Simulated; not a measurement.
# BePt3, a composed functional: a self-consistent calculation at fixed positions

Program: an electronic-structure code (development build), plane waves with its own PAW datasets. The cell is a known structure type with other elements put in, at an estimated volume. It was generated, and needn't be a real material.

## Input

Lengths are in Å, energies in eV and positions fractional. Keys for the starting density, mixing and convergence are left out.

```yaml
crystal:
  lattice:
    - [3.715455, 0.0, 0.0]
    - [0.0, 3.715455, 0.0]
    - [0.0, 0.0, 3.562241]
  atoms:
    - { symbol: Be, position: [0.0, 0.0, 0.0] }
    - { symbol: Pt, position: [0.5, 0.5, 0.0] }
    - { symbol: Pt, position: [0.0, 0.5, 0.5] }
    - { symbol: Pt, position: [0.5, 0.0, 0.5] }
kpoints:
  mp_grid: { grid: [3, 3, 3], shift: [0, 0, 0] }
magnetization:
  spin_polarized: false
scf:
  occupations: { method: fermi_dirac }
hamiltonian:
  pseudopotentials: { kind: paw }
  xc:
    exchange: pbe
    correlation: pbe
    exx: { coeff: 0.248, omega: 0.156 }
basis:
  ecutwfc: 420
```

## Result

The hybrid ran on the mesh above. Its free energy and density were then corrected to a 5×5×5 mesh, by adding the change that a PBE run showed between the two meshes.

- Free energy: -37668.9790 eV per cell, -9417.2448 eV per atom (its zero depends on the PAW datasets)
- Valence electrons: 56
- k-points at the start of the run: 6
- Spin: not polarised

Electrons near each atom are the smooth valence density's integral over a sphere (radii in Å: Be 1.31, Pt 1.40). The spheres may overlap, only waves up to 11 Å⁻¹ are summed, and the values aren't ionic charges.

| Atom | Electrons |
|---|---|
| Be 1 | 2.06 |
| Pt 2 | 17.60 |
| Pt 3 | 17.54 |
| Pt 4 | 17.54 |

Long-wave Fourier components of the smooth valence density, as its integral over the cell times exp(-iG·r), in electrons:

| h k l | d, Å | Re | Im |
|---|---|---|---|
| 0 1 0 | 3.716 | -11.9 | 0.00 |
| 1 0 0 | 3.716 | -11.9 | 0.00 |
| 0 0 1 | 3.562 | -11.7 | 0.00 |
| 1 1 0 | 2.627 | -9.15 | 0.00 |
| 1 -1 0 | 2.627 | -9.15 | 0.00 |
| 0 1 1 | 2.571 | -8.96 | 0.00 |
| 0 1 -1 | 2.571 | -8.96 | 0.00 |
| 1 0 1 | 2.571 | -8.96 | 0.00 |
| 1 0 -1 | 2.571 | -8.96 | 0.00 |
| 1 1 1 | 2.114 | 21.0 | 0.00 |
| 1 1 -1 | 2.114 | 21.0 | 0.00 |
| 1 -1 1 | 2.114 | 21.0 | 0.00 |
| 1 -1 -1 | 2.114 | 21.0 | 0.00 |
| 0 2 0 | 1.858 | 16.6 | 0.00 |

This state isn't known to be the ground state.
